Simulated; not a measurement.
# NS2Cl6Sb, r2SCAN: a self-consistent calculation at fixed positions

Program: an electronic-structure code (development build), plane waves with its own PAW datasets. The cell is disordered. It was generated, and needn't be a real material.

## Input

Lengths are in Å, energies in eV and positions fractional. Keys for the starting density, mixing and convergence are left out.

```yaml
crystal:
  lattice:
    - [5.194791, -0.636925, -2.233857]
    - [1.127158, 7.094274, 0.009208]
    - [4.418962, -0.30315, 5.197839]
  atoms:
    - { symbol: "N", position: [0.037766, 0.363577, 0.286622] }
    - { symbol: S, position: [0.184807, 0.087251, 0.522009] }
    - { symbol: S, position: [0.719529, 0.07557, 0.412276] }
    - { symbol: Cl, position: [0.008756, 0.014745, 0.976255] }
    - { symbol: Cl, position: [0.349058, 0.475822, 0.498996] }
    - { symbol: Sb, position: [0.341647, 0.638178, 0.984336] }
    - { symbol: Cl, position: [0.772548, 0.694422, 0.254016] }
    - { symbol: Cl, position: [0.859275, 0.775897, 0.687587] }
    - { symbol: Cl, position: [0.493674, 0.098035, 0.008192] }
    - { symbol: Cl, position: [0.763857, 0.374687, 0.688143] }
kpoints:
  mp_grid: { grid: [4, 3, 3], shift: [0.0, 0.5, 0.0] }
magnetization:
  spin_polarized: false
scf:
  occupations: { method: fermi_dirac }
  lower_state_search: "off"
hamiltonian:
  pseudopotentials: { kind: paw }
  xc: r2scan
basis:
  ecutwfc: 500
```

## Result

- Free energy: -15184.8104 eV per cell, -1518.4810 eV per atom (its zero depends on the PAW datasets)
- Energy extrapolated to zero smearing: -15184.6254 eV per cell
- Valence electrons: 74
- k-points at the start of the run: 19
- Spin: not polarised

Electrons near each atom are the smooth valence density's integral over a sphere (radii in Å: N 1.02, S 1.32, Cl 1.28, Sb 1.40). The spheres may overlap, only waves up to 11 Å⁻¹ are summed, and the values aren't ionic charges.

| Atom | Electrons |
|---|---|
| N 1 | 4.05 |
| S 2 | 4.66 |
| S 3 | 4.65 |
| Cl 4 | 5.95 |
| Cl 5 | 5.97 |
| Sb 6 | 12.42 |
| Cl 7 | 5.98 |
| Cl 8 | 6.00 |
| Cl 9 | 5.97 |
| Cl 10 | 5.95 |

Long-wave Fourier components of the smooth valence density, as its integral over the cell times exp(-iG·r), in electrons:

| h k l | d, Å | Re | Im |
|---|---|---|---|
| 0 1 0 | 7.170 | -3.00 | 3.93 |
| 0 0 1 | 6.513 | 3.81 | 0.61 |
| 1 0 0 | 5.433 | 0.17 | -0.29 |
| 1 0 1 | 4.954 | -7.42 | -9.01 |
| 0 1 1 | 4.949 | 1.58 | 10.0 |
| 0 1 -1 | 4.702 | 3.74 | 9.31 |
| 1 1 0 | 4.363 | 5.98 | 4.34 |
| 1 -1 0 | 4.298 | 5.18 | 7.36 |
| 1 1 1 | 4.181 | 8.81 | 9.19 |
| 1 -1 1 | 3.978 | 0.35 | 5.00 |
| 1 0 -1 | 3.672 | -4.91 | -7.43 |
| 0 2 0 | 3.585 | 3.41 | -12.1 |
| 1 -1 -1 | 3.293 | -10.8 | 4.45 |
| 0 0 2 | 3.256 | 11.9 | 0.59 |

This state isn't known to be the ground state.
